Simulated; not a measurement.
# Zn2Hg2N4H8, PBE: a self-consistent calculation at fixed positions

Program: an electronic-structure code (development build), plane waves with its own PAW datasets. The cell is a known structure type with other elements put in, at an estimated volume. It was generated, and needn't be a real material.

## Input

Lengths are in Å, energies in eV and positions fractional. Keys for the starting density, mixing and convergence are left out.

```yaml
crystal:
  lattice:
    - [4.166293, 0.0, 0.0]
    - [0.0, 6.81426, 0.0]
    - [-1.118382, 0.0, 7.119089]
  atoms:
    - { symbol: Zn, position: [0.7668, 0.9555, 0.5505] }
    - { symbol: Zn, position: [0.2332, 0.4555, 0.4495] }
    - { symbol: Hg, position: [0.78305, 0.3284, 0.62736] }
    - { symbol: Hg, position: [0.21695, 0.8284, 0.37264] }
    - { symbol: "N", position: [0.831, 0.836, 0.8168] }
    - { symbol: "N", position: [0.169, 0.336, 0.1832] }
    - { symbol: H, position: [0.812, 0.689093, 0.805491] }
    - { symbol: H, position: [0.188, 0.189093, 0.194509] }
    - { symbol: H, position: [0.057964, 0.866337, 0.880531] }
    - { symbol: H, position: [0.942036, 0.366337, 0.119469] }
    - { symbol: "N", position: [0.606, 0.904, 0.9323] }
    - { symbol: "N", position: [0.394, 0.404, 0.0677] }
    - { symbol: H, position: [0.602, 0.0404, 0.9186] }
    - { symbol: H, position: [0.398, 0.5404, 0.0814] }
    - { symbol: H, position: [0.7532, 0.8815, 0.0581] }
    - { symbol: H, position: [0.2468, 0.3815, 0.9419] }
kpoints:
  mp_grid: { grid: [5, 3, 3], shift: [0.5, 0.0, 0.0] }
magnetization:
  spin_polarized: false
scf:
  occupations: { method: fermi_dirac }
  lower_state_search: "off"
hamiltonian:
  pseudopotentials: { kind: paw }
  xc: pbe
basis:
  ecutwfc: 420
```

## Result

- Free energy: -35925.9671 eV per cell, -2245.3729 eV per atom (its zero depends on the PAW datasets)
- Energy extrapolated to zero smearing: -35925.9146 eV per cell
- Valence electrons: 92
- k-points at the start of the run: 16
- Spin: not polarised

Electrons near each atom are the smooth valence density's integral over a sphere (radii in Å: Zn 1.40, Hg 1.40, N 1.02, H 0.66). The spheres may overlap, only waves up to 11 Å⁻¹ are summed, and the values aren't ionic charges.

| Atom | Electrons |
|---|---|
| Zn 1 | 11.36 |
| Zn 2 | 11.36 |
| Hg 3 | 18.67 |
| Hg 4 | 18.67 |
| N 5 | 5.59 |
| N 6 | 5.59 |
| H 7 | 0.99 |
| H 8 | 0.99 |
| H 9 | 0.99 |
| H 10 | 0.99 |
| N 11 | 5.59 |
| N 12 | 5.59 |
| H 13 | 1.15 |
| H 14 | 1.15 |
| H 15 | 0.97 |
| H 16 | 0.97 |

Long-wave Fourier components of the smooth valence density, as its integral over the cell times exp(-iG·r), in electrons:

| h k l | d, Å | Re | Im |
|---|---|---|---|
| 0 0 1 | 7.119 | -29.3 | 0.00 |
| 0 1 1 | 4.923 | 8.91 | 2.34 |
| 0 1 -1 | 4.923 | -8.91 | -2.34 |
| 1 0 0 | 4.116 | 6.52 | 0.00 |
| 1 0 -1 | 3.830 | 25.2 | 0.00 |
| 0 0 2 | 3.559 | 14.7 | 0.00 |
| 1 1 0 | 3.523 | 9.60 | 12.6 |
| 1 -1 0 | 3.523 | -9.60 | 12.6 |
| 0 2 0 | 3.407 | -0.65 | 46.9 |
| 1 0 1 | 3.345 | -42.2 | 0.00 |
| 1 1 -1 | 3.339 | -17.6 | 0.04 |
| 1 -1 -1 | 3.339 | 17.6 | 0.04 |
| 0 1 2 | 3.155 | -28.5 | 10.5 |
| 0 1 -2 | 3.155 | 28.5 | -10.5 |

This state isn't known to be the ground state.
